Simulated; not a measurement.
# Zn2Na2As2, r2SCAN: a self-consistent calculation at fixed positions

Program: an electronic-structure code (development build), plane waves with its own PAW datasets. The cell is a known structure type with other elements put in, then strained and with its atoms displaced. It was generated, and needn't be a real material.

## Input

Lengths are in Å, energies in eV and positions fractional. Keys for the starting density, mixing and convergence are left out.

```yaml
crystal:
  lattice:
    - [4.664975, 0.024291, 0.102683]
    - [0.024291, 4.465956, 0.105195]
    - [0.165751, 0.169806, 7.178344]
  atoms:
    - { symbol: Zn, position: [0.981997, 0.00731, 0.005619] }
    - { symbol: Zn, position: [0.484823, 0.500232, 0.994566] }
    - { symbol: Na, position: [0.510863, 0.023026, 0.658656] }
    - { symbol: Na, position: [0.977337, 0.509785, 0.340318] }
    - { symbol: As, position: [0.485585, 0.000387, 0.226296] }
    - { symbol: As, position: [0.975441, 0.500014, 0.766093] }
kpoints:
  mp_grid: { grid: [4, 4, 3], shift: [0.5, 0.5, 0.5] }
magnetization:
  spin_polarized: false
scf:
  occupations: { method: fermi_dirac, width: 0.0582 }
  lower_state_search: "off"
hamiltonian:
  pseudopotentials: { kind: paw }
  xc: r2scan
basis:
  ecutwfc: 500
```

## Result

- Free energy: -19359.9532 eV per cell, -3226.6589 eV per atom (its zero depends on the PAW datasets)
- Energy extrapolated to zero smearing: -19359.9532 eV per cell
- Valence electrons: 72
- k-points at the start of the run: 24
- Spin: not polarised

Electrons near each atom are the smooth valence density's integral over a sphere (radii in Å: Zn 1.40, Na 1.40, As 1.40). The spheres may overlap, only waves up to 11 Å⁻¹ are summed, and the values aren't ionic charges.

| Atom | Electrons |
|---|---|
| Zn 1 | 10.95 |
| Zn 2 | 10.95 |
| Na 3 | 8.16 |
| Na 4 | 8.17 |
| As 5 | 13.92 |
| As 6 | 13.91 |

Long-wave Fourier components of the smooth valence density, as the integral over the cell of the density times exp(-iG·r), in electrons:

| h k l | d, Å | Re | Im |
|---|---|---|---|
| 0 0 1 | 7.167 | 16.7 | 0.06 |
| 1 0 0 | 4.661 | -0.17 | 2.57 |
| 0 1 0 | 4.462 | -0.08 | -1.08 |
| 1 0 1 | 3.990 | -2.88 | 9.85 |
| 0 1 1 | 3.870 | 1.75 | -11.8 |
| 1 0 -1 | 3.830 | 1.80 | -10.8 |
| 0 1 -1 | 3.711 | -0.68 | 11.2 |
| 0 0 2 | 3.583 | -9.35 | -1.10 |
| 1 1 0 | 3.238 | -17.0 | -0.25 |
| 1 -1 0 | 3.209 | -17.0 | -2.27 |
| 1 1 1 | 3.026 | 20.5 | 0.75 |
| 1 -1 -1 | 2.932 | 21.1 | 2.88 |
| 1 -1 1 | 2.925 | 21.0 | 2.75 |
| 1 0 2 | 2.904 | -1.10 | 14.4 |

This state isn't known to be the ground state.
